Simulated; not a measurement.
# O4Ag4Rb4, PBE: a self-consistent calculation at fixed positions

Program: an electronic-structure code (development build), plane waves with its own PAW datasets. The cell is strained, with displaced atoms. It was generated, and needn't be a real material.

## Input

Lengths are in Å, energies in eV and positions fractional. Keys for the starting density, mixing and convergence are left out.

```yaml
crystal:
  lattice:
    - [-0.08127, 0.172314, 5.694854]
    - [4.90245, -4.99792, 2.626635]
    - [4.970622, 4.984821, -2.768157]
  atoms:
    - { symbol: O, position: [0.234074, 0.79474, 0.782627] }
    - { symbol: O, position: [0.978288, 0.780555, 0.24538] }
    - { symbol: O, position: [0.188007, 0.224053, 0.207425] }
    - { symbol: O, position: [0.51155, 0.241588, 0.787968] }
    - { symbol: Ag, position: [0.116684, 0.505447, 0.2052] }
    - { symbol: Ag, position: [0.37924, 0.223927, 0.487019] }
    - { symbol: Ag, position: [0.398194, 0.511903, 0.782813] }
    - { symbol: Ag, position: [0.112145, 0.774485, 0.525255] }
    - { symbol: Rb, position: [0.76005, 0.186549, 0.183536] }
    - { symbol: Rb, position: [0.067144, 0.168547, 0.811228] }
    - { symbol: Rb, position: [0.75524, 0.810983, 0.816415] }
    - { symbol: Rb, position: [0.417145, 0.820719, 0.170674] }
kpoints:
  mp_grid: { grid: [4, 3, 3], shift: [0.5, 0.0, 0.0] }
magnetization:
  spin_polarized: false
scf:
  occupations: { method: fermi_dirac }
  lower_state_search: "off"
hamiltonian:
  pseudopotentials: { kind: paw }
  xc: pbe
basis:
  ecutwfc: 420
```

## Result

- Free energy: -45699.2633 eV per cell, -3808.2719 eV per atom (its zero depends on the PAW datasets)
- Energy extrapolated to zero smearing: -45699.2632 eV per cell
- Valence electrons: 136
- k-points at the start of the run: 18
- Spin: not polarised

Electrons near each atom are the smooth valence density's integral over a sphere (radii in Å: O 0.95, Ag 1.40, Rb 1.40). The spheres may overlap, only waves up to 11 Å⁻¹ are summed, and the values aren't ionic charges.

| Atom | Electrons |
|---|---|
| O 1 | 5.74 |
| O 2 | 5.64 |
| O 3 | 5.64 |
| O 4 | 5.62 |
| Ag 5 | 18.34 |
| Ag 6 | 18.21 |
| Ag 7 | 18.45 |
| Ag 8 | 18.67 |
| Rb 9 | 7.52 |
| Rb 10 | 7.51 |
| Rb 11 | 7.49 |
| Rb 12 | 7.50 |

Long-wave Fourier components of the smooth valence density, as the integral over the cell of the density times exp(-iG·r), in electrons:

| h k l | d, Å | Re | Im |
|---|---|---|---|
| 0 1 0 | 7.078 | -12.6 | 1.93 |
| 0 0 1 | 7.068 | -9.33 | 1.92 |
| 1 0 0 | 5.091 | 3.19 | -44.8 |
| 0 1 -1 | 5.071 | -3.06 | -0.51 |
| 1 0 -1 | 4.989 | -0.72 | 40.3 |
| 0 1 1 | 4.935 | -12.4 | -0.15 |
| 1 1 0 | 4.867 | 3.78 | 39.1 |
| 1 1 -1 | 4.838 | 1.11 | -44.4 |
| 1 -1 0 | 3.654 | 1.76 | -5.81 |
| 1 0 1 | 3.603 | -0.12 | -7.30 |
| 1 -1 -1 | 3.591 | -5.41 | 7.11 |
| 0 2 0 | 3.539 | -30.1 | -1.47 |
| 0 0 2 | 3.534 | -28.8 | -3.26 |
| 1 1 1 | 3.498 | 0.30 | 8.43 |

This state isn't known to be the ground state.
